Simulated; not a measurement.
# IAs4O6K, r2SCAN with spin-orbit coupling: a self-consistent calculation at fixed positions

Program: an electronic-structure code (development build), plane waves with its own PAW datasets. The cell is strained, with displaced atoms. It was generated, and needn't be a real material.

## Input

Lengths are in Å, energies in eV and positions fractional. Keys for the starting density, mixing and convergence are left out.

```yaml
crystal:
  lattice:
    - [2.582171, 4.591182, -0.028099]
    - [-2.640918, 4.625099, 0.007486]
    - [-0.061783, -0.020662, 9.175626]
  atoms:
    - { symbol: I, position: [0.019574, 0.011833, 0.015574] }
    - { symbol: As, position: [0.338895, 0.325728, 0.204393] }
    - { symbol: As, position: [0.675707, 0.683181, 0.206963] }
    - { symbol: As, position: [0.329004, 0.339972, 0.795219] }
    - { symbol: As, position: [0.675917, 0.669986, 0.763661] }
    - { symbol: O, position: [0.501888, 0.454086, 0.333077] }
    - { symbol: O, position: [0.47909, 0.032259, 0.330014] }
    - { symbol: O, position: [0.988642, 0.507419, 0.336783] }
    - { symbol: O, position: [0.992411, 0.470699, 0.675813] }
    - { symbol: O, position: [0.495285, 0.966015, 0.673037] }
    - { symbol: O, position: [0.495124, 0.464827, 0.678346] }
    - { symbol: K, position: [0.981864, 0.001121, 0.499816] }
kpoints:
  mp_grid: { grid: [4, 4, 2], shift: [0.0, 0.0, 0.0] }
magnetization:
  noncollinear: true
  spin_orbit: true
scf:
  occupations: { method: fermi_dirac }
hamiltonian:
  pseudopotentials: { kind: paw_fr }
  xc: r2scan
basis:
  ecutwfc: 500
```

## Result

- Free energy: -31913.4127 eV per cell, -2659.4511 eV per atom (its zero depends on the PAW datasets)
- Energy extrapolated to zero smearing: -31913.4127 eV per cell
- Valence electrons: 122
- k-points at the start of the run: 20
- Spin: spinor wavefunctions, with every site's spin moment under 0.01 μB

Electrons near each atom are the smooth valence density's integral over a sphere (radii in Å: I 1.40, As 1.40, O 0.95, K 1.40). The spheres may overlap, only waves up to 11 Å⁻¹ are summed, and the values aren't ionic charges.

| Atom | Electrons |
|---|---|
| I 1 | 15.11 |
| As 2 | 14.93 |
| As 3 | 14.20 |
| As 4 | 14.67 |
| As 5 | 16.07 |
| O 6 | 5.65 |
| O 7 | 5.73 |
| O 8 | 5.66 |
| O 9 | 5.88 |
| O 10 | 5.91 |
| O 11 | 5.79 |
| K 12 | 7.80 |

Long-wave Fourier components of the smooth valence density, as the integral over the cell of the density times exp(-iG·r), in electrons:

| h k l | d, Å | Re | Im |
|---|---|---|---|
| 0 0 1 | 9.175 | 3.86 | -0.71 |
| 1 1 0 | 4.608 | -17.7 | 0.17 |
| 0 0 2 | 4.588 | -40.1 | -5.63 |
| 0 1 0 | 4.569 | -13.4 | -3.71 |
| 1 0 0 | 4.519 | -13.9 | -0.44 |
| 1 1 -1 | 4.125 | 2.21 | -0.75 |
| 1 1 1 | 4.110 | 8.21 | -1.34 |
| 0 1 1 | 4.106 | 4.31 | -4.67 |
| 1 0 -1 | 4.076 | 6.03 | -3.17 |
| 0 1 -1 | 4.074 | 7.56 | 2.15 |
| 1 0 1 | 4.031 | 5.21 | -4.87 |
| 1 1 -2 | 3.259 | 45.8 | -1.51 |
| 0 1 2 | 3.253 | 41.9 | -3.04 |
| 1 1 2 | 3.244 | 35.4 | -1.26 |

This state isn't known to be the ground state.
